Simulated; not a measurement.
# S4Cl4Nb2, PBE: a self-consistent calculation at fixed positions

Program: an electronic-structure code (development build), plane waves with its own PAW datasets. The cell is strained, with displaced atoms. It was generated, and needn't be a real material.

## Input

Lengths are in Å, energies in eV and positions fractional. Keys for the starting density, mixing and convergence are left out.

```yaml
crystal:
  lattice:
    - [-0.723811, 0.061886, 6.493538]
    - [-0.349699, -5.658267, 3.193274]
    - [6.111895, 0.017099, 3.301033]
  atoms:
    - { symbol: S, position: [0.888738, 0.972985, 0.296982] }
    - { symbol: S, position: [0.156796, 0.028914, 0.641667] }
    - { symbol: Cl, position: [0.417345, 0.573586, 0.236906] }
    - { symbol: Cl, position: [0.000799, 0.630043, 0.747754] }
    - { symbol: Cl, position: [0.611058, 0.408353, 0.748255] }
    - { symbol: Cl, position: [0.988712, 0.419095, 0.210993] }
    - { symbol: Nb, position: [0.146643, 0.784998, 0.01286] }
    - { symbol: Nb, position: [0.817293, 0.295637, 0.008815] }
    - { symbol: S, position: [0.676427, 0.989025, 0.118832] }
    - { symbol: S, position: [0.370739, 0.983381, 0.857886] }
kpoints:
  mp_grid: { grid: [4, 3, 3], shift: [0.0, 0.5, 0.5] }
magnetization:
  spin_polarized: false
scf:
  occupations: { method: fermi_dirac, width: 0.0304 }
  lower_state_search: "off"
hamiltonian:
  pseudopotentials: { kind: paw }
  xc: pbe
basis:
  ecutwfc: 420
```

## Result

- Free energy: -17037.4722 eV per cell, -1703.7472 eV per atom (its zero depends on the PAW datasets)
- Energy extrapolated to zero smearing: -17037.4703 eV per cell
- Valence electrons: 78
- k-points at the start of the run: 19
- Spin: not polarised

Electrons near each atom are the smooth valence density's integral over a sphere (radii in Å: S 1.32, Cl 1.28, Nb 1.40). The spheres may overlap, only waves up to 11 Å⁻¹ are summed, and the values aren't ionic charges.

| Atom | Electrons |
|---|---|
| S 1 | 5.61 |
| S 2 | 5.09 |
| Cl 3 | 6.26 |
| Cl 4 | 6.14 |
| Cl 5 | 6.20 |
| Cl 6 | 6.21 |
| Nb 7 | 11.60 |
| Nb 8 | 11.20 |
| S 9 | 5.37 |
| S 10 | 5.32 |

Long-wave Fourier components of the smooth valence density, as the integral over the cell of the density times exp(-iG·r), in electrons:

| h k l | d, Å | Re | Im |
|---|---|---|---|
| 0 0 1 | 6.440 | 25.7 | -1.51 |
| 0 1 0 | 5.688 | -1.06 | 1.75 |
| 1 0 0 | 5.388 | 13.4 | 2.27 |
| 1 1 0 | 5.306 | 19.1 | -2.09 |
| 1 0 1 | 5.038 | 10.0 | 1.02 |
| 1 1 1 | 4.978 | 16.2 | -3.24 |
| 0 1 1 | 4.268 | 0.24 | 1.11 |
| 0 1 -1 | 4.259 | -0.02 | -0.29 |
| 1 0 -1 | 3.587 | 1.20 | 4.29 |
| 1 1 -1 | 3.560 | 5.06 | 0.99 |
| 1 0 2 | 3.287 | 5.47 | -3.95 |
| 1 1 2 | 3.272 | 8.54 | -4.27 |
| 2 1 1 | 3.249 | 2.15 | -0.90 |
| 1 -1 0 | 3.241 | -13.3 | -6.08 |

This state isn't known to be the ground state.
